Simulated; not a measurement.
# LiN, PBE: a self-consistent calculation at fixed positions

Program: an electronic-structure code (development build), plane waves with its own PAW datasets. The system is an isolated atom, molecule or cluster in a periodic box.

## Input

Lengths are in Å, energies in eV and positions fractional. Keys for the starting density, mixing and convergence are left out.

```yaml
crystal:
  lattice:
    - [7.033049, 0.0, 0.0]
    - [0.0, 9.896783, 0.0]
    - [0.0, 0.0, 8.241555]
  atoms:
    - { symbol: Li, position: [0.699788, 0.906757, 0.205986] }
    - { symbol: "N", position: [0.604219, 0.704861, 0.362149] }
kpoints:
  mp_grid: { grid: [1, 1, 1], shift: [0.0, 0.0, 0.0] }
magnetization:
  spin_polarized: false
scf:
  occupations: { method: fermi_dirac }
  lower_state_search: "off"
hamiltonian:
  pseudopotentials: { kind: paw }
  xc: pbe
basis:
  ecutwfc: 420
```

## Result

- Free energy: -581.9312 eV per cell, -290.9656 eV per atom (its zero depends on the PAW datasets)
- Energy extrapolated to zero smearing: -581.7654 eV per cell
- Valence electrons: 8
- k-points at the start of the run: 1
- Spin: not polarised

Electrons near each atom are the smooth valence density's integral over a sphere (radii in Å: Li 1.40, N 1.02). The spheres may overlap, only waves up to 11 Å⁻¹ are summed, and the values aren't ionic charges.

| Atom | Electrons |
|---|---|
| Li 1 | 2.20 |
| N 2 | 4.18 |

Long-wave Fourier components of the smooth valence density, as its integral over the cell times exp(-iG·r), in electrons:

| h k l | d, Å | Re | Im |
|---|---|---|---|
| 0 1 0 | 9.897 | 0.42 | 6.43 |
| 0 0 1 | 8.242 | -2.79 | -6.14 |
| 1 0 0 | 7.033 | -4.71 | 5.15 |
| 0 1 1 | 6.333 | 6.13 | -3.42 |
| 0 1 -1 | 6.333 | -3.53 | -1.99 |
| 1 1 0 | 5.733 | -3.51 | -3.17 |
| 1 -1 0 | 5.733 | 4.43 | 4.89 |
| 1 0 1 | 5.350 | 6.32 | 2.15 |
| 1 0 -1 | 5.350 | -1.90 | -4.82 |
| 0 2 0 | 4.948 | -3.10 | -0.37 |
| 1 1 1 | 4.706 | -1.34 | 5.82 |
| 1 1 -1 | 4.706 | 2.58 | 0.04 |
| 1 -1 1 | 4.706 | 1.77 | -4.46 |
| 1 -1 -1 | 4.706 | -6.08 | 2.08 |

This state isn't known to be the ground state.
